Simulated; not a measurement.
# H4Se8, r2SCAN: a self-consistent calculation at fixed positions

Program: an electronic-structure code (development build), plane waves with its own PAW datasets. The cell is a known structure type with other elements put in, then strained and with its atoms displaced. It was generated, and needn't be a real material.

## Input

Lengths are in Å, energies in eV and positions fractional. Keys for the starting density, mixing and convergence are left out.

```yaml
crystal:
  lattice:
    - [5.646547, -0.042971, 0.009642]
    - [-0.023914, 3.142153, -0.044376]
    - [0.021595, -0.178597, 12.670247]
  atoms:
    - { symbol: H, position: [0.5594, 0.048018, 0.975182] }
    - { symbol: H, position: [0.434028, 0.555134, 0.485151] }
    - { symbol: H, position: [0.885065, 0.468946, 0.997688] }
    - { symbol: H, position: [0.13529, 0.919798, 0.508811] }
    - { symbol: Se, position: [0.330383, 0.539268, 0.107403] }
    - { symbol: Se, position: [0.730848, 0.04721, 0.599469] }
    - { symbol: Se, position: [0.355031, 0.046208, 0.342452] }
    - { symbol: Se, position: [0.677454, 0.550196, 0.842146] }
    - { symbol: Se, position: [0.859592, 0.453115, 0.370622] }
    - { symbol: Se, position: [0.129005, 0.969882, 0.89374] }
    - { symbol: Se, position: [0.849491, 0.9967, 0.124635] }
    - { symbol: Se, position: [0.194658, 0.472607, 0.623473] }
kpoints:
  mp_grid: { grid: [3, 6, 2], shift: [0.5, 0.0, 0.0] }
magnetization:
  spin_polarized: false
scf:
  occupations: { method: gaussian, width: 0.0404 }
  lower_state_search: "off"
hamiltonian:
  pseudopotentials: { kind: paw }
  xc: r2scan
basis:
  ecutwfc: 500
```

## Result

- Free energy: -43875.5923 eV per cell, -3656.2994 eV per atom (its zero depends on the PAW datasets)
- Energy extrapolated to zero smearing: -43875.5865 eV per cell
- Valence electrons: 132
- k-points at the start of the run: 20
- Spin: not polarised

Electrons near each atom are the smooth valence density's integral over a sphere (radii in Å: H 0.66, Se 1.40). The spheres may overlap, only waves up to 11 Å⁻¹ are summed, and the values aren't ionic charges.

| Atom | Electrons |
|---|---|
| H 1 | 0.43 |
| H 2 | 0.44 |
| H 3 | 0.45 |
| H 4 | 0.45 |
| Se 5 | 14.57 |
| Se 6 | 14.58 |
| Se 7 | 14.56 |
| Se 8 | 14.57 |
| Se 9 | 14.57 |
| Se 10 | 14.59 |
| Se 11 | 14.58 |
| Se 12 | 14.63 |

Long-wave Fourier components of the smooth valence density, as its integral over the cell times exp(-iG·r), in electrons:

| h k l | d, Å | Re | Im |
|---|---|---|---|
| 0 0 1 | 12.666 | 0.94 | -2.23 |
| 0 0 2 | 6.333 | 2.53 | -1.37 |
| 1 0 0 | 5.646 | 7.96 | 1.92 |
| 1 0 1 | 5.163 | -2.86 | -1.70 |
| 1 0 -1 | 5.151 | 5.48 | -6.28 |
| 0 0 3 | 4.222 | 2.36 | 4.47 |
| 1 0 2 | 4.221 | 2.27 | -2.39 |
| 1 0 -2 | 4.208 | 7.69 | -1.66 |
| 1 0 3 | 3.386 | 4.89 | -9.07 |
| 1 0 -3 | 3.376 | -4.10 | -18.2 |
| 0 0 4 | 3.167 | -74.9 | -23.9 |
| 0 1 0 | 3.141 | 0.32 | -2.88 |
| 0 1 -1 | 3.069 | 6.89 | 18.4 |
| 0 1 1 | 3.029 | -1.17 | 7.24 |

This state isn't known to be the ground state.
